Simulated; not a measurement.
# TePb, a composed functional: a self-consistent calculation at fixed positions

Program: an electronic-structure code (development build), plane waves with its own PAW datasets. The cell is a known structure type with other elements put in, then strained and with its atoms displaced. It was generated, and needn't be a real material.

## Input

Lengths are in Å, energies in eV and positions fractional. Keys for the starting density, mixing and convergence are left out.

```yaml
crystal:
  lattice:
    - [0.020505, 3.132266, 3.295675]
    - [3.289672, 0.002535, 3.313646]
    - [3.33805, 3.198614, -0.045843]
  atoms:
    - { symbol: Te, position: [0.513008, 0.492314, 0.481585] }
    - { symbol: Pb, position: [0.982586, 0.978063, 0.048756] }
kpoints:
  mp_grid: { grid: [5, 5, 5], shift: [0.0, 0.5, 0.5] }
magnetization:
  spin_polarized: false
scf:
  occupations: { method: fermi_dirac }
  lower_state_search: "off"
hamiltonian:
  pseudopotentials: { kind: paw }
  xc: { exchange: r2scan, correlation: pbesol }
basis:
  ecutwfc: 500
```

## Result

- Free energy: -18940.8190 eV per cell, -9470.4095 eV per atom (its zero depends on the PAW datasets)
- Energy extrapolated to zero smearing: -18940.8189 eV per cell
- Valence electrons: 30
- k-points at the start of the run: 63
- Spin: not polarised

Electrons near each atom are the smooth valence density's integral over a sphere (radii in Å: Te 1.40, Pb 1.40). The spheres may overlap, only waves up to 11 Å⁻¹ are summed, and the values aren't ionic charges.

| Atom | Electrons |
|---|---|
| Te 1 | 14.15 |
| Pb 2 | 11.86 |

Long-wave Fourier components of the smooth valence density, as its integral over the cell times exp(-iG·r), in electrons:

| h k l | d, Å | Re | Im |
|---|---|---|---|
| 0 0 1 | 3.830 | -2.49 | -4.06 |
| 1 1 1 | 3.759 | -2.11 | -1.45 |
| 0 1 0 | 3.755 | -2.21 | 0.70 |
| 1 0 0 | 3.725 | -2.14 | 1.89 |
| 1 1 0 | 3.327 | 18.2 | 1.65 |
| 0 1 1 | 3.303 | 18.1 | 0.32 |
| 1 0 1 | 3.163 | 17.5 | -1.17 |
| 1 0 -1 | 2.353 | 12.3 | 0.81 |
| 1 2 1 | 2.335 | 12.7 | 1.38 |
| 0 1 -1 | 2.315 | 12.1 | 1.84 |
| 1 1 2 | 2.309 | 12.1 | -0.52 |
| 2 1 1 | 2.270 | 12.3 | 0.27 |
| 1 -1 0 | 2.261 | 12.1 | -1.05 |
| 1 1 -1 | 2.015 | -2.16 | 3.20 |

This state isn't known to be the ground state.
